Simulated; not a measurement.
# Re2Br12K4, r2SCAN +U: a self-consistent calculation at fixed positions

Program: an electronic-structure code (development build), plane waves with its own PAW datasets. The cell is disordered. It was generated, and needn't be a real material.

## Input

Lengths are in Å, energies in eV and positions fractional. Keys for the starting density, mixing and convergence are left out.

```yaml
crystal:
  lattice:
    - [9.862526, 0.185112, 0.539123]
    - [0.076896, 8.054891, 0.473406]
    - [1.059499, 1.388491, 8.113986]
  atoms:
    - { symbol: Re, position: [0.350633, 0.528586, 0.794189] }
    - { symbol: Re, position: [0.609561, 0.494545, 0.474953] }
    - { symbol: Br, position: [0.993874, 0.963495, 0.737073] }
    - { symbol: Br, position: [0.480677, 0.654078, 0.062711] }
    - { symbol: Br, position: [0.423201, 0.294401, 0.220981] }
    - { symbol: Br, position: [0.663502, 0.107809, 0.412763] }
    - { symbol: Br, position: [0.075325, 0.633445, 0.663982] }
    - { symbol: Br, position: [0.186383, 0.490635, 0.343366] }
    - { symbol: Br, position: [0.040409, 0.168985, 0.377046] }
    - { symbol: Br, position: [0.050748, 0.821086, 0.324041] }
    - { symbol: Br, position: [0.184338, 0.839976, 0.97012] }
    - { symbol: Br, position: [0.70471, 0.805941, 0.682596] }
    - { symbol: Br, position: [0.812776, 0.239592, 0.635788] }
    - { symbol: Br, position: [0.242406, 0.177607, 0.605034] }
    - { symbol: K, position: [0.381551, 0.860692, 0.395948] }
    - { symbol: K, position: [0.486214, 0.090705, 0.870576] }
    - { symbol: K, position: [0.766029, 0.378896, 0.013215] }
    - { symbol: K, position: [0.77197, 0.846491, 0.126269] }
kpoints:
  mp_grid: { grid: [2, 3, 3], shift: [0.0, 0.5, 0.0] }
magnetization:
  spin_polarized: false
scf:
  occupations: { method: fermi_dirac, width: 0.0751 }
  lower_state_search: "off"
hamiltonian:
  pseudopotentials: { kind: paw }
  xc: r2scan
  hubbard:
    projectors: all-electron-ortho-atomic
    sites: [{ species: Re, l: d, u: 4.64, j: 0.84 }]
basis:
  ecutwfc: 500
```

## Result

- Free energy: -61434.1659 eV per cell, -3413.0092 eV per atom (its zero depends on the PAW datasets)
- Energy extrapolated to zero smearing: -61434.0168 eV per cell
- Valence electrons: 150
- k-points at the start of the run: 10
- Spin: not polarised

Electrons near each atom are the smooth valence density's integral over a sphere (radii in Å: Re 1.40, Br 1.40, K 1.40). The spheres may overlap, only waves up to 11 Å⁻¹ are summed, and the values aren't ionic charges.

| Atom | Electrons |
|---|---|
| Re 1 | 12.95 |
| Re 2 | 13.00 |
| Br 3 | 5.88 |
| Br 4 | 6.03 |
| Br 5 | 5.99 |
| Br 6 | 6.00 |
| Br 7 | 5.92 |
| Br 8 | 5.87 |
| Br 9 | 5.92 |
| Br 10 | 5.91 |
| Br 11 | 5.94 |
| Br 12 | 5.96 |
| Br 13 | 5.99 |
| Br 14 | 5.95 |
| K 15 | 7.80 |
| K 16 | 7.80 |
| K 17 | 7.78 |
| K 18 | 7.79 |

Eigenvalues of the Hubbard occupation matrices (for one spin):

- Re 1 5d: 0.03 0.04 0.89 0.96 0.97
- Re 2 5d: 0.03 0.05 0.90 0.97 0.98

Long-wave Fourier components of the smooth valence density, as the integral over the cell of the density times exp(-iG·r), in electrons:

| h k l | d, Å | Re | Im |
|---|---|---|---|
| 1 0 0 | 9.710 | -16.4 | -3.16 |
| 0 0 1 | 7.952 | -15.4 | 5.70 |
| 0 1 0 | 7.861 | -6.63 | 5.17 |
| 1 0 1 | 6.786 | -0.38 | 0.01 |
| 0 1 1 | 6.345 | 1.73 | 5.48 |
| 1 -1 0 | 6.141 | 8.68 | 0.46 |
| 1 1 0 | 6.079 | 22.5 | 8.62 |
| 1 1 1 | 5.678 | -7.45 | 10.1 |
| 1 0 -1 | 5.668 | -8.84 | -0.75 |
| 0 1 -1 | 5.053 | 1.51 | 11.4 |
| 1 -1 -1 | 5.008 | 0.29 | -0.48 |
| 2 0 0 | 4.855 | -5.14 | -4.30 |
| 1 -1 1 | 4.725 | -9.00 | -0.78 |
| 2 0 1 | 4.525 | -12.0 | 15.9 |

This state isn't known to be the ground state.
